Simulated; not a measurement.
# Sn2Zn2S8Li4, r2SCAN: a self-consistent calculation at fixed positions

Program: an electronic-structure code (development build), plane waves with its own PAW datasets. The cell is a known structure type with other elements put in, then strained and with its atoms displaced. It was generated, and needn't be a real material.

## Input

Lengths are in Å, energies in eV and positions fractional. Keys for the starting density, mixing and convergence are left out.

```yaml
crystal:
  lattice:
    - [6.202337, -0.001698, -0.002475]
    - [-0.001783, 6.665356, 0.045758]
    - [-0.098615, 0.054931, 7.942584]
  atoms:
    - { symbol: Sn, position: [0.820013, 0.350393, 0.032529] }
    - { symbol: Sn, position: [0.326497, 0.680685, 0.541924] }
    - { symbol: Zn, position: [0.339089, 0.191632, 0.753698] }
    - { symbol: Zn, position: [0.821236, 0.82025, 0.255537] }
    - { symbol: S, position: [0.171661, 0.262333, 0.00255] }
    - { symbol: S, position: [0.638258, 0.682024, 0.492902] }
    - { symbol: S, position: [0.69471, 0.211694, 0.773344] }
    - { symbol: S, position: [0.213178, 0.842817, 0.310658] }
    - { symbol: S, position: [0.680964, 0.630015, 0.012735] }
    - { symbol: S, position: [0.211812, 0.362947, 0.516965] }
    - { symbol: S, position: [0.691139, 0.155789, 0.23981] }
    - { symbol: S, position: [0.163087, 0.835303, 0.761919] }
    - { symbol: Li, position: [0.286594, 0.161647, 0.2738] }
    - { symbol: Li, position: [0.788434, 0.860806, 0.791484] }
    - { symbol: Li, position: [0.332978, 0.694369, 0.011203] }
    - { symbol: Li, position: [0.861954, 0.31421, 0.445199] }
kpoints:
  mp_grid: { grid: [3, 3, 3], shift: [0.0, 0.5, 0.5] }
magnetization:
  spin_polarized: false
scf:
  occupations: { method: gaussian, width: 0.0242 }
  lower_state_search: "off"
hamiltonian:
  pseudopotentials: { kind: paw }
  xc: r2scan
basis:
  ecutwfc: 500
```

## Result

- Free energy: -26806.4079 eV per cell, -1675.4005 eV per atom (its zero depends on the PAW datasets)
- Energy extrapolated to zero smearing: -26806.4079 eV per cell
- Valence electrons: 112
- k-points at the start of the run: 14
- Spin: not polarised

Electrons near each atom are the smooth valence density's integral over a sphere (radii in Å: Sn 1.40, Zn 1.40, S 1.32, Li 1.40). The spheres may overlap, only waves up to 11 Å⁻¹ are summed, and the values aren't ionic charges.

| Atom | Electrons |
|---|---|
| Sn 1 | 12.93 |
| Sn 2 | 13.17 |
| Zn 3 | 11.43 |
| Zn 4 | 11.18 |
| S 5 | 5.51 |
| S 6 | 5.84 |
| S 7 | 5.48 |
| S 8 | 5.55 |
| S 9 | 5.74 |
| S 10 | 5.59 |
| S 11 | 5.56 |
| S 12 | 5.46 |
| Li 13 | 3.08 |
| Li 14 | 2.80 |
| Li 15 | 2.79 |
| Li 16 | 2.91 |

Long-wave Fourier components of the smooth valence density, as the integral over the cell of the density times exp(-iG·r), in electrons:

| h k l | d, Å | Re | Im |
|---|---|---|---|
| 0 0 1 | 7.942 | -0.04 | -0.22 |
| 0 1 0 | 6.665 | -2.38 | -0.53 |
| 1 0 0 | 6.202 | -2.64 | -0.25 |
| 0 1 1 | 5.140 | 10.5 | -19.6 |
| 0 1 -1 | 5.071 | -11.8 | -16.5 |
| 1 0 -1 | 4.919 | -10.5 | 28.4 |
| 1 0 1 | 4.858 | 27.2 | 9.41 |
| 1 -1 0 | 4.541 | 0.16 | -0.70 |
| 1 1 0 | 4.539 | 2.53 | -4.50 |
| 1 -1 -1 | 3.974 | -6.94 | -8.46 |
| 0 0 2 | 3.971 | -0.57 | -2.37 |
| 1 1 1 | 3.941 | -4.00 | -8.72 |
| 1 1 -1 | 3.941 | -4.08 | -8.31 |
| 1 -1 1 | 3.911 | 2.69 | -12.5 |

This state isn't known to be the ground state.
